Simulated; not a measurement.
# F2, PBE: a self-consistent calculation at fixed positions

Program: an electronic-structure code (development build), plane waves with its own PAW datasets. The system is an isolated atom, molecule or cluster in a periodic box.

## Input

Lengths are in Å, energies in eV and positions fractional. Keys for the starting density, mixing and convergence are left out.

```yaml
crystal:
  lattice:
    - [9.87461, 0.0, 0.0]
    - [0.0, 9.87461, 0.0]
    - [0.0, 0.0, 9.87461]
  atoms:
    - { symbol: F, position: [0.5, 0.5, 0.4492806], spin: 1.0 }
    - { symbol: F, position: [0.5, 0.5, 0.5507194], spin: 1.0 }
kpoints:
  mp_grid: { grid: [1, 1, 1], shift: [0.0, 0.0, 0.0] }
magnetization:
  spin_polarized: true
scf:
  occupations: { method: fermi_dirac }
hamiltonian:
  pseudopotentials: { kind: paw }
  xc: pbe
basis:
  ecutwfc: 420
```

## Result

- Free energy: -1603.6448 eV per cell, -801.8224 eV per atom (its zero depends on the PAW datasets)
- Energy extrapolated to zero smearing: -1603.6448 eV per cell
- Valence electrons: 14
- k-points at the start of the run: 1
- Spin: collinear, with every site's spin moment under 0.01 μB

Electrons near each atom are the smooth valence density's integral over a sphere (radii in Å: F 0.96). The spheres may overlap, only waves up to 11 Å⁻¹ are summed, and the values aren't ionic charges.

| Atom | Electrons |
|---|---|
| F 1 | 8.29 |
| F 2 | 8.29 |

Long-wave Fourier components of the smooth valence density, as its integral over the cell times exp(-iG·r), in electrons:

| h k l | d, Å | Re | Im |
|---|---|---|---|
| 0 0 1 | 9.875 | -12.9 | 0.00 |
| 0 1 0 | 9.875 | -13.6 | 0.00 |
| 1 0 0 | 9.875 | -13.6 | 0.00 |
| 0 1 1 | 6.982 | 12.6 | 0.00 |
| 0 1 -1 | 6.982 | 12.6 | 0.00 |
| 1 0 1 | 6.982 | 12.6 | 0.00 |
| 1 0 -1 | 6.982 | 12.6 | 0.00 |
| 1 1 0 | 6.982 | 13.2 | 0.00 |
| 1 -1 0 | 6.982 | 13.2 | 0.00 |
| 1 1 1 | 5.701 | -12.2 | 0.00 |
| 1 1 -1 | 5.701 | -12.2 | 0.00 |
| 1 -1 1 | 5.701 | -12.2 | 0.00 |
| 1 -1 -1 | 5.701 | -12.2 | 0.00 |
| 0 0 2 | 4.937 | 9.97 | 0.00 |

This state isn't known to be the ground state.
